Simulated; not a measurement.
# Cu2Se4O10, r2SCAN +U: a self-consistent calculation at fixed positions

Program: an electronic-structure code (development build), plane waves with its own PAW datasets. The cell is a known structure type with other elements put in, at an estimated volume. It was generated, and needn't be a real material.

## Input

Lengths are in Å, energies in eV and positions fractional. Keys for the starting density, mixing and convergence are left out.

```yaml
crystal:
  lattice:
    - [3.896907, 5.497145, 0.0]
    - [3.896907, -5.497145, 0.0]
    - [2.868685, 0.0, -5.095254]
  atoms:
    - { symbol: Cu, position: [0.58867, 0.41133, 0.75], spin: 1.0 }
    - { symbol: Cu, position: [0.41133, 0.58867, 0.25], spin: -1.0 }
    - { symbol: Se, position: [0.28494, 0.00388, 0.38141] }
    - { symbol: Se, position: [0.99612, 0.71506, 0.11859] }
    - { symbol: Se, position: [0.71506, 0.99612, 0.61859] }
    - { symbol: Se, position: [0.00388, 0.28494, 0.88141] }
    - { symbol: O, position: [0.4752, 0.9204, 0.2771] }
    - { symbol: O, position: [0.0796, 0.5248, 0.2229] }
    - { symbol: O, position: [0.5248, 0.0796, 0.7229] }
    - { symbol: O, position: [0.9204, 0.4752, 0.7771] }
    - { symbol: O, position: [0.4043, 0.2749, 0.1825] }
    - { symbol: O, position: [0.7251, 0.5957, 0.3175] }
    - { symbol: O, position: [0.5957, 0.7251, 0.8175] }
    - { symbol: O, position: [0.2749, 0.4043, 0.6825] }
    - { symbol: O, position: [0.0865, 0.9135, 0.25] }
    - { symbol: O, position: [0.9135, 0.0865, 0.75] }
kpoints:
  mp_grid: { grid: [3, 3, 4], shift: [0.0, 0.0, 0.0] }
magnetization:
  spin_polarized: true
scf:
  occupations: { method: fermi_dirac }
hamiltonian:
  pseudopotentials: { kind: paw }
  xc: r2scan
  hubbard:
    sites: [{ species: Cu, l: d, u: 7.35, j: 0.54 }]
    projectors: atomic
basis:
  ecutwfc: 500
```

## Result

- Free energy: -40842.8595 eV per cell, -2552.6787 eV per atom (its zero depends on the PAW datasets)
- Energy extrapolated to zero smearing: -40842.8581 eV per cell
- Valence electrons: 162
- k-points at the start of the run: 14
- Spin: collinear
- Total spin moment of the cell: about 0.0 μB

Electrons near each atom are the smooth valence density's integral over a sphere (radii in Å: Cu 1.40, Se 1.40, O 0.95). The spheres may overlap, only waves up to 11 Å⁻¹ are summed, and the values aren't ionic charges. The spin moments are the program's own, from other spheres that don't overlap.

| Atom | Electrons | Spin moment, μB |
|---|---|---|
| Cu 1 | 17.95 | 0.81 |
| Cu 2 | 17.95 | -0.81 |
| Se 3 | 17.31 | 0.00 |
| Se 4 | 17.31 | 0.00 |
| Se 5 | 17.31 | 0.00 |
| Se 6 | 17.31 | 0.00 |
| O 7 | 5.87 | -0.01 |
| O 8 | 5.87 | -0.01 |
| O 9 | 5.87 | 0.01 |
| O 10 | 5.87 | 0.01 |
| O 11 | 5.86 | 0.03 |
| O 12 | 5.86 | 0.03 |
| O 13 | 5.86 | -0.03 |
| O 14 | 5.86 | -0.03 |
| O 15 | 5.90 | 0.01 |
| O 16 | 5.90 | -0.01 |

Long-wave Fourier components of the smooth valence density, as its integral over the cell times exp(-iG·r), in electrons:

| h k l | d, Å | Re | Im |
|---|---|---|---|
| 0 1 0 | 5.778 | -10.2 | 0.00 |
| 1 0 0 | 5.778 | -10.2 | 0.00 |
| 1 -1 0 | 5.497 | 3.94 | 0.00 |
| 0 1 1 | 4.993 | 18.7 | 0.00 |
| 1 0 1 | 4.993 | -18.7 | 0.00 |
| 1 -1 1 | 3.737 | -18.8 | 0.00 |
| 1 -1 -1 | 3.737 | 18.8 | 0.00 |
| 1 1 0 | 3.396 | 5.41 | 0.00 |
| 1 -2 0 | 3.225 | -22.0 | 0.00 |
| 2 -1 0 | 3.225 | -22.0 | 0.00 |
| 0 1 -1 | 3.214 | -56.9 | 0.00 |
| 1 0 -1 | 3.214 | 56.9 | 0.00 |
| 0 2 1 | 3.137 | -60.4 | 0.00 |
| 2 0 1 | 3.137 | 60.4 | 0.00 |

This state isn't known to be the ground state.
